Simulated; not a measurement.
# Cu2La2As4, HSE06: a self-consistent calculation at fixed positions

Program: an electronic-structure code (development build), plane waves with its own PAW datasets. The cell is a known structure type with other elements put in, at an estimated volume. It was generated, and needn't be a real material.

## Input

Lengths are in Å, energies in eV and positions fractional. Keys for the starting density, mixing and convergence are left out.

```yaml
crystal:
  lattice:
    - [4.011709, 0.0, 0.0]
    - [0.0, 4.011709, 0.0]
    - [0.0, 0.0, 10.173369]
  atoms:
    - { symbol: Cu, position: [0.75, 0.25, 0.5] }
    - { symbol: Cu, position: [0.25, 0.75, 0.5] }
    - { symbol: La, position: [0.25, 0.25, 0.23624] }
    - { symbol: La, position: [0.75, 0.75, 0.76376] }
    - { symbol: As, position: [0.75, 0.25, 0.0] }
    - { symbol: As, position: [0.25, 0.75, 0.0] }
    - { symbol: As, position: [0.75, 0.75, 0.33484] }
    - { symbol: As, position: [0.25, 0.25, 0.66516] }
kpoints:
  mp_grid: { grid: [3, 3, 1], shift: [0, 0, 0] }
magnetization:
  spin_polarized: false
scf:
  occupations: { method: methfessel_paxton, width: 0.1742 }
hamiltonian:
  pseudopotentials: { kind: paw }
  xc: hse06
basis:
  ecutwfc: 420
```

## Result

The hybrid ran on the mesh above. Its free energy and density were then corrected to a 5×5×2 mesh, by adding the change that a PBE run showed between the two meshes.

- Free energy: -45194.0893 eV per cell, -5649.2612 eV per atom (its zero depends on the PAW datasets)
- Valence electrons: 120
- k-points at the start of the run: 3
- Spin: not polarised

Electrons near each atom are the smooth valence density's integral over a sphere (radii in Å: Cu 1.40, La 1.40, As 1.40). The spheres may overlap, only waves up to 11 Å⁻¹ are summed, and the values aren't ionic charges.

| Atom | Electrons |
|---|---|
| Cu 1 | 18.44 |
| Cu 2 | 18.44 |
| La 3 | 8.21 |
| La 4 | 8.21 |
| As 5 | 13.94 |
| As 6 | 13.94 |
| As 7 | 14.27 |
| As 8 | 14.27 |

Long-wave Fourier components of the smooth valence density, as its integral over the cell times exp(-iG·r), in electrons:

| h k l | d, Å | Re | Im |
|---|---|---|---|
| 0 0 1 | 10.173 | -21.2 | 0.00 |
| 0 0 2 | 5.087 | 32.9 | 0.00 |
| 0 1 1 | 3.732 | 8.89 | 0.00 |
| 0 1 -1 | 3.732 | -8.89 | 0.00 |
| 1 0 1 | 3.732 | 8.89 | 0.00 |
| 1 0 -1 | 3.732 | -8.89 | 0.00 |
| 0 0 3 | 3.391 | 10.0 | 0.00 |
| 0 1 2 | 3.150 | -19.7 | 0.00 |
| 0 1 -2 | 3.150 | 19.7 | 0.00 |
| 1 0 2 | 3.150 | -19.7 | 0.00 |
| 1 0 -2 | 3.150 | 19.7 | 0.00 |
| 1 1 0 | 2.837 | 21.4 | 0.00 |
| 1 -1 0 | 2.837 | -21.4 | 0.00 |
| 1 1 1 | 2.732 | -0.12 | 0.00 |

This state isn't known to be the ground state.
